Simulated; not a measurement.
# B4Er2C4, PBEsol: a self-consistent calculation at fixed positions

Program: an electronic-structure code (development build), plane waves with its own PAW datasets. The cell is strained, with displaced atoms. It was generated, and needn't be a real material.

## Input

Lengths are in Å, energies in eV and positions fractional. Keys for the starting density, mixing and convergence are left out.

```yaml
crystal:
  lattice:
    - [5.50639, -0.049859, 0.073799]
    - [-0.049859, 5.458215, 0.031479]
    - [0.048524, 0.020698, 3.539735]
  atoms:
    - { symbol: B, position: [0.354027, 0.847326, 0.466119] }
    - { symbol: B, position: [0.142316, 0.358271, 0.508459] }
    - { symbol: B, position: [0.636338, 0.128141, 0.505593] }
    - { symbol: B, position: [0.858314, 0.643589, 0.501883] }
    - { symbol: Er, position: [0.994367, 0.992439, 0.022213] }
    - { symbol: Er, position: [0.490758, 0.499713, 0.975862] }
    - { symbol: C, position: [0.161822, 0.6605, 0.480483] }
    - { symbol: C, position: [0.332288, 0.155565, 0.506437] }
    - { symbol: C, position: [0.82864, 0.319069, 0.516956] }
    - { symbol: C, position: [0.66576, 0.848818, 0.500571] }
kpoints:
  mp_grid: { grid: [3, 4, 5], shift: [0.5, 0.0, 0.5] }
magnetization:
  spin_polarized: true
scf:
  occupations: { method: fermi_dirac }
hamiltonian:
  pseudopotentials: { kind: paw }
  xc: pbesol
basis:
  ecutwfc: 420
```

## Result

- Free energy: -25547.9835 eV per cell, -2554.7984 eV per atom (its zero depends on the PAW datasets)
- Energy extrapolated to zero smearing: -25547.8366 eV per cell
- Valence electrons: 72
- k-points at the start of the run: 31
- Spin: collinear
- Total spin moment of the cell: about 5.0 μB

Electrons near each atom are the smooth valence density's integral over a sphere (radii in Å: B 1.15, Er 1.40, C 1.06). The spheres may overlap, only waves up to 11 Å⁻¹ are summed, and the values aren't ionic charges. The spin moments are the program's own, from other spheres that don't overlap.

| Atom | Electrons | Spin moment, μB |
|---|---|---|
| B 1 | 3.63 | 0.00 |
| B 2 | 3.51 | 0.00 |
| B 3 | 3.87 | 0.00 |
| B 4 | 3.41 | 0.00 |
| Er 5 | 20.06 | 2.49 |
| Er 6 | 20.03 | 2.47 |
| C 7 | 4.26 | 0.00 |
| C 8 | 4.13 | 0.00 |
| C 9 | 4.11 | 0.00 |
| C 10 | 4.23 | 0.00 |

Long-wave Fourier components of the smooth valence density, as its integral over the cell times exp(-iG·r), in electrons:

| h k l | d, Å | Re | Im |
|---|---|---|---|
| 1 0 0 | 5.504 | 0.01 | -0.44 |
| 0 1 0 | 5.457 | 0.69 | 0.82 |
| 1 -1 0 | 3.912 | 27.2 | 1.18 |
| 1 1 0 | 3.840 | 27.4 | 2.82 |
| 0 0 1 | 3.539 | 13.9 | 0.08 |
| 1 0 1 | 3.014 | -0.35 | -4.51 |
| 0 1 1 | 2.985 | 0.47 | -3.57 |
| 0 1 -1 | 2.953 | -1.45 | 4.98 |
| 1 0 -1 | 2.940 | 0.49 | 3.73 |
| 2 0 0 | 2.752 | 21.6 | 2.34 |
| 0 2 0 | 2.729 | 22.1 | 1.00 |
| 1 1 1 | 2.639 | 30.0 | 1.46 |
| 1 -1 1 | 2.638 | 30.1 | 0.70 |
| 1 -1 -1 | 2.610 | 30.0 | -0.15 |

This state isn't known to be the ground state. An open f shell has many self-consistent states, and a run often ends in a higher one.
